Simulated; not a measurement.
# Au2Ag2Te4, a composed functional: a self-consistent calculation at fixed positions

Program: an electronic-structure code (development build), plane waves with its own PAW datasets. The cell matches entry 9003557 of the Crystallography Open Database, at 1.033 times its volume per atom.

## Input

Lengths are in Å, energies in eV and positions fractional. Keys for the starting density, mixing and convergence are left out.

```yaml
crystal:
  lattice:
    - [5.180179, 0.0, 0.0]
    - [0.0, 4.46745, 0.0]
    - [0.005247, 0.0, 7.518539]
  atoms:
    - { symbol: Au, position: [0.0, 0.0, 0.0] }
    - { symbol: Au, position: [0.0, 0.0, 0.5] }
    - { symbol: Ag, position: [0.5, 0.5, 0.0] }
    - { symbol: Ag, position: [0.5, 0.5, 0.5] }
    - { symbol: Te, position: [0.6277, 0.0, 0.2509] }
    - { symbol: Te, position: [0.3723, 0.0, 0.7491] }
    - { symbol: Te, position: [0.1089, 0.5, 0.2582] }
    - { symbol: Te, position: [0.8911, 0.5, 0.7418] }
kpoints:
  mp_grid: { grid: [2, 3, 2], shift: [0, 0, 0] }
magnetization:
  spin_polarized: false
scf:
  occupations: { method: fermi_dirac }
hamiltonian:
  pseudopotentials: { kind: paw }
  xc:
    exchange: pbe
    correlation: pbe
    exx: { coeff: 0.23, omega: 0.322 }
basis:
  ecutwfc: 420
```

## Result

The hybrid ran on the mesh above. Its free energy and density were then corrected to a 4×4×3 mesh, by adding the change that a PBE run showed between the two meshes.

- Free energy: -69424.8389 eV per cell, -8678.1049 eV per atom (its zero depends on the PAW datasets)
- Valence electrons: 140
- k-points at the start of the run: 8
- Spin: not polarised

Electrons near each atom are the smooth valence density's integral over a sphere (radii in Å: Au 1.40, Ag 1.40, Te 1.40). The spheres may overlap, only waves up to 11 Å⁻¹ are summed, and the values aren't ionic charges.

| Atom | Electrons |
|---|---|
| Au 1 | 17.90 |
| Au 2 | 17.94 |
| Ag 3 | 18.07 |
| Ag 4 | 18.13 |
| Te 5 | 14.13 |
| Te 6 | 14.13 |
| Te 7 | 14.10 |
| Te 8 | 14.10 |

Long-wave Fourier components of the smooth valence density, as its integral over the cell times exp(-iG·r), in electrons:

| h k l | d, Å | Re | Im |
|---|---|---|---|
| 0 0 1 | 7.519 | -1.64 | 0.00 |
| 1 0 0 | 5.180 | 1.32 | 0.00 |
| 0 1 0 | 4.468 | -1.07 | 0.00 |
| 1 0 1 | 4.267 | 1.21 | 0.00 |
| 1 0 -1 | 4.264 | -2.90 | 0.00 |
| 0 1 1 | 3.841 | 1.03 | 0.00 |
| 0 1 -1 | 3.841 | 1.03 | 0.00 |
| 0 0 2 | 3.759 | 12.4 | 0.00 |
| 1 1 0 | 3.383 | 22.9 | 0.00 |
| 1 -1 0 | 3.383 | 22.9 | 0.00 |
| 1 1 1 | 3.086 | 26.7 | 0.00 |
| 1 -1 1 | 3.086 | 26.7 | 0.00 |
| 1 1 -1 | 3.085 | -25.0 | 0.00 |
| 1 -1 -1 | 3.085 | -25.0 | 0.00 |

This state isn't known to be the ground state.
